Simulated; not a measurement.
# Cd6Tl2Pt, r2SCAN: a self-consistent calculation at fixed positions

Program: an electronic-structure code (development build), plane waves with its own PAW datasets. The cell is a known structure type with other elements put in, at an estimated volume. It was generated, and needn't be a real material.

## Input

Lengths are in Å, energies in eV and positions fractional. Keys for the starting density, mixing and convergence are left out.

```yaml
crystal:
  lattice:
    - [0.0, 4.644716, 4.644716]
    - [4.644716, 0.0, 4.644716]
    - [4.644716, 4.644716, 0.0]
  atoms:
    - { symbol: Cd, position: [0.2392, 0.2392, 0.7608] }
    - { symbol: Cd, position: [0.7608, 0.7608, 0.2392] }
    - { symbol: Cd, position: [0.7608, 0.2392, 0.2392] }
    - { symbol: Cd, position: [0.2392, 0.7608, 0.7608] }
    - { symbol: Cd, position: [0.2392, 0.7608, 0.2392] }
    - { symbol: Cd, position: [0.7608, 0.2392, 0.7608] }
    - { symbol: Tl, position: [0.25, 0.25, 0.25] }
    - { symbol: Tl, position: [0.75, 0.75, 0.75] }
    - { symbol: Pt, position: [0.0, 0.0, 0.0] }
kpoints:
  mp_grid: { grid: [4, 4, 4], shift: [0.0, 0.0, 0.0] }
magnetization:
  spin_polarized: false
scf:
  occupations: { method: fermi_dirac, width: 0.085 }
  lower_state_search: "off"
hamiltonian:
  pseudopotentials: { kind: paw }
  xc: r2scan
basis:
  ecutwfc: 500
```

## Result

- Free energy: -85054.8503 eV per cell, -9450.5389 eV per atom (its zero depends on the PAW datasets)
- Energy extrapolated to zero smearing: -85054.8128 eV per cell
- Valence electrons: 164
- k-points at the start of the run: 8
- Spin: not polarised

Electrons near each atom are the smooth valence density's integral over a sphere (radii in Å: Cd 1.40, Tl 1.40, Pt 1.40). The spheres may overlap, only waves up to 11 Å⁻¹ are summed, and the values aren't ionic charges.

| Atom | Electrons |
|---|---|
| Cd 1 | 19.08 |
| Cd 2 | 19.08 |
| Cd 3 | 19.08 |
| Cd 4 | 19.08 |
| Cd 5 | 19.08 |
| Cd 6 | 19.08 |
| Tl 7 | 11.30 |
| Tl 8 | 11.30 |
| Pt 9 | 18.67 |

Long-wave Fourier components of the smooth valence density, as its integral over the cell times exp(-iG·r), in electrons:

| h k l | d, Å | Re | Im |
|---|---|---|---|
| 0 0 1 | 5.363 | 22.4 | 0.00 |
| 0 1 0 | 5.363 | 22.4 | 0.00 |
| 1 0 0 | 5.363 | 22.4 | 0.00 |
| 1 1 1 | 5.363 | 22.4 | 0.00 |
| 0 1 1 | 4.645 | 28.7 | 0.00 |
| 1 0 1 | 4.645 | 28.7 | 0.00 |
| 1 1 0 | 4.645 | 28.7 | 0.00 |
| 1 2 1 | 3.284 | -0.90 | 0.00 |
| 2 1 1 | 3.284 | -0.90 | 0.00 |
| 0 1 -1 | 3.284 | -0.90 | 0.00 |
| 1 0 -1 | 3.284 | -0.90 | 0.00 |
| 1 1 2 | 3.284 | -0.90 | 0.00 |
| 1 -1 0 | 3.284 | -0.90 | 0.00 |
| 0 1 2 | 2.801 | 8.51 | 0.00 |

This state isn't known to be the ground state.
